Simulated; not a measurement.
# Ti2O2Cl2, HSE06: a self-consistent calculation at fixed positions

Program: an electronic-structure code (development build), plane waves with its own PAW datasets. The cell is a known structure type with other elements put in, then strained and with its atoms displaced. It was generated, and needn't be a real material.

## Input

Lengths are in Å, energies in eV and positions fractional. Keys for the starting density, mixing and convergence are left out.

```yaml
crystal:
  lattice:
    - [3.775999, 0.080242, -0.001697]
    - [0.073886, 3.353841, 0.000795]
    - [-0.003821, 0.001945, 8.469141]
  atoms:
    - { symbol: Ti, position: [0.269774, 0.710259, 0.114121], spin: 1.0 }
    - { symbol: Ti, position: [0.753447, 0.188436, 0.889096], spin: 1.0 }
    - { symbol: O, position: [0.251281, 0.308691, 0.943462] }
    - { symbol: O, position: [0.746461, 0.735544, 0.067745] }
    - { symbol: Cl, position: [0.199202, 0.274714, 0.357014] }
    - { symbol: Cl, position: [0.766326, 0.785965, 0.673368] }
kpoints:
  mp_grid: { grid: [5, 5, 2], shift: [0, 0, 0] }
magnetization:
  spin_polarized: true
scf:
  occupations: { method: fermi_dirac }
hamiltonian:
  pseudopotentials: { kind: paw }
  xc: hse06
basis:
  ecutwfc: 420
```

## Result

- Free energy: -8302.0003 eV per cell, -1383.6667 eV per atom (its zero depends on the PAW datasets)
- Energy extrapolated to zero smearing: -8302.0002 eV per cell
- Valence electrons: 50
- k-points at the start of the run: 26
- Spin: collinear
- Total spin moment of the cell: about 2.0 μB

Electrons near each atom are the smooth valence density's integral over a sphere (radii in Å: Ti 1.40, O 0.95, Cl 1.28). The spheres may overlap, only waves up to 11 Å⁻¹ are summed, and the values aren't ionic charges. The spin moments are the program's own, from other spheres that don't overlap.

| Atom | Electrons | Spin moment, μB |
|---|---|---|
| Ti 1 | 11.32 | 0.65 |
| Ti 2 | 11.16 | 0.71 |
| O 3 | 5.81 | -0.01 |
| O 4 | 5.82 | -0.01 |
| Cl 5 | 6.19 | 0.00 |
| Cl 6 | 6.27 | 0.01 |

Long-wave Fourier components of the smooth valence density, as its integral over the cell times exp(-iG·r), in electrons:

| h k l | d, Å | Re | Im |
|---|---|---|---|
| 0 0 1 | 8.469 | 20.3 | 0.08 |
| 0 0 2 | 4.235 | 6.20 | 0.28 |
| 1 0 0 | 3.773 | 0.87 | 0.28 |
| 1 0 -1 | 3.448 | 11.6 | 0.45 |
| 1 0 1 | 3.446 | -15.1 | 0.74 |
| 0 1 0 | 3.352 | -0.90 | 0.57 |
| 0 1 1 | 3.117 | 5.07 | 4.72 |
| 0 1 -1 | 3.116 | -7.55 | -2.86 |
| 0 0 3 | 2.823 | 2.43 | -2.00 |
| 1 0 -2 | 2.818 | 1.31 | -3.06 |
| 1 0 2 | 2.816 | -2.66 | 0.45 |
| 0 1 2 | 2.629 | 21.0 | 0.94 |
| 0 1 -2 | 2.627 | -24.0 | -3.66 |
| 1 1 0 | 2.561 | -0.74 | 4.61 |

This state isn't known to be the ground state. A hybrid can settle in a wrong state on a partly filled d or f shell, so these values are doubtful.
